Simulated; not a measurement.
# La2O6I2NdBi2Br, PBEsol: a self-consistent calculation at fixed positions

Program: an electronic-structure code (development build), plane waves with its own PAW datasets. The cell is a stack of two films. It was generated, and needn't be a real material.

## Input

Lengths are in Å, energies in eV and positions fractional. Keys for the starting density, mixing and convergence are left out.

```yaml
crystal:
  lattice:
    - [9.438449, 0.036002, -0.085316]
    - [0.01584, 4.121465, -0.02105]
    - [-0.081233, -0.045553, 8.636597]
  atoms:
    - { symbol: La, position: [0.545307, 0.690177, 0.377518] }
    - { symbol: La, position: [0.261701, 0.140803, 0.114396] }
    - { symbol: O, position: [0.415833, 0.631261, 0.115071] }
    - { symbol: O, position: [0.403534, 0.137357, 0.361977] }
    - { symbol: I, position: [0.075664, 0.590573, 0.354369] }
    - { symbol: I, position: [0.753219, 0.139863, 0.123727] }
    - { symbol: Nd, position: [0.186051, 0.980461, 0.631665], spin: 3.0 }
    - { symbol: Bi, position: [0.895492, 0.475681, 0.838067] }
    - { symbol: Bi, position: [0.45483, 0.493547, 0.826497] }
    - { symbol: O, position: [0.025377, 0.46994, 0.621036] }
    - { symbol: O, position: [0.016173, 0.019308, 0.81853] }
    - { symbol: O, position: [0.342121, 0.505617, 0.616561] }
    - { symbol: O, position: [0.319729, 0.987431, 0.847587] }
    - { symbol: Br, position: [0.674614, 0.953314, 0.613149] }
kpoints:
  mp_grid: { grid: [2, 5, 2], shift: [0.0, 0.5, 0.0] }
magnetization:
  spin_polarized: true
scf:
  occupations: { method: fermi_dirac, width: 0.0381 }
hamiltonian:
  pseudopotentials: { kind: paw }
  xc: pbesol
total_charge: -1
basis:
  ecutwfc: 420
```

## Result

- Free energy: -65009.9022 eV per cell, -4643.5644 eV per atom (its zero depends on the PAW datasets)
- Energy extrapolated to zero smearing: -65009.8930 eV per cell
- Valence electrons: 144
- k-points at the start of the run: 12
- Spin: collinear
- Total spin moment of the cell: about 3.2 μB

Electrons near each atom are the smooth valence density's integral over a sphere (radii in Å: La 1.40, O 0.95, I 1.40, Nd 1.40, Bi 1.40, Br 1.40). The spheres may overlap, only waves up to 11 Å⁻¹ are summed, and the values aren't ionic charges. The spin moments are the program's own, from other spheres that don't overlap.

| Atom | Electrons | Spin moment, μB |
|---|---|---|
| La 1 | 8.28 | 0.00 |
| La 2 | 8.17 | 0.00 |
| O 3 | 5.55 | -0.01 |
| O 4 | 5.58 | 0.00 |
| I 5 | 15.18 | -0.01 |
| I 6 | 15.13 | 0.00 |
| Nd 7 | 11.59 | 2.87 |
| Bi 8 | 12.72 | 0.03 |
| Bi 9 | 12.76 | 0.00 |
| O 10 | 5.57 | -0.03 |
| O 11 | 5.57 | 0.01 |
| O 12 | 5.62 | -0.02 |
| O 13 | 5.62 | -0.01 |
| Br 14 | 6.20 | 0.01 |

Long-wave Fourier components of the smooth valence density, as its integral over the cell times exp(-iG·r), in electrons:

| h k l | d, Å | Re | Im |
|---|---|---|---|
| 1 0 0 | 9.437 | 0.35 | -17.8 |
| 0 0 1 | 8.635 | -0.07 | 10.1 |
| 1 0 -1 | 6.430 | -11.7 | 6.95 |
| 1 0 1 | 6.313 | 0.86 | 20.1 |
| 2 0 0 | 4.718 | 5.30 | 8.79 |
| 0 0 2 | 4.318 | -17.6 | 2.16 |
| 2 0 -1 | 4.173 | 1.84 | 16.6 |
| 0 1 0 | 4.121 | -8.30 | -2.65 |
| 2 0 1 | 4.109 | -24.4 | 31.9 |
| 1 0 -2 | 3.954 | -7.38 | -0.03 |
| 1 0 2 | 3.899 | -1.22 | 5.45 |
| 1 1 0 | 3.787 | 4.21 | -1.11 |
| 1 -1 0 | 3.766 | -10.2 | 2.46 |
| 0 1 -1 | 3.734 | 5.55 | -9.33 |

This state isn't known to be the ground state. An open f shell has many self-consistent states, and a run often ends in a higher one.
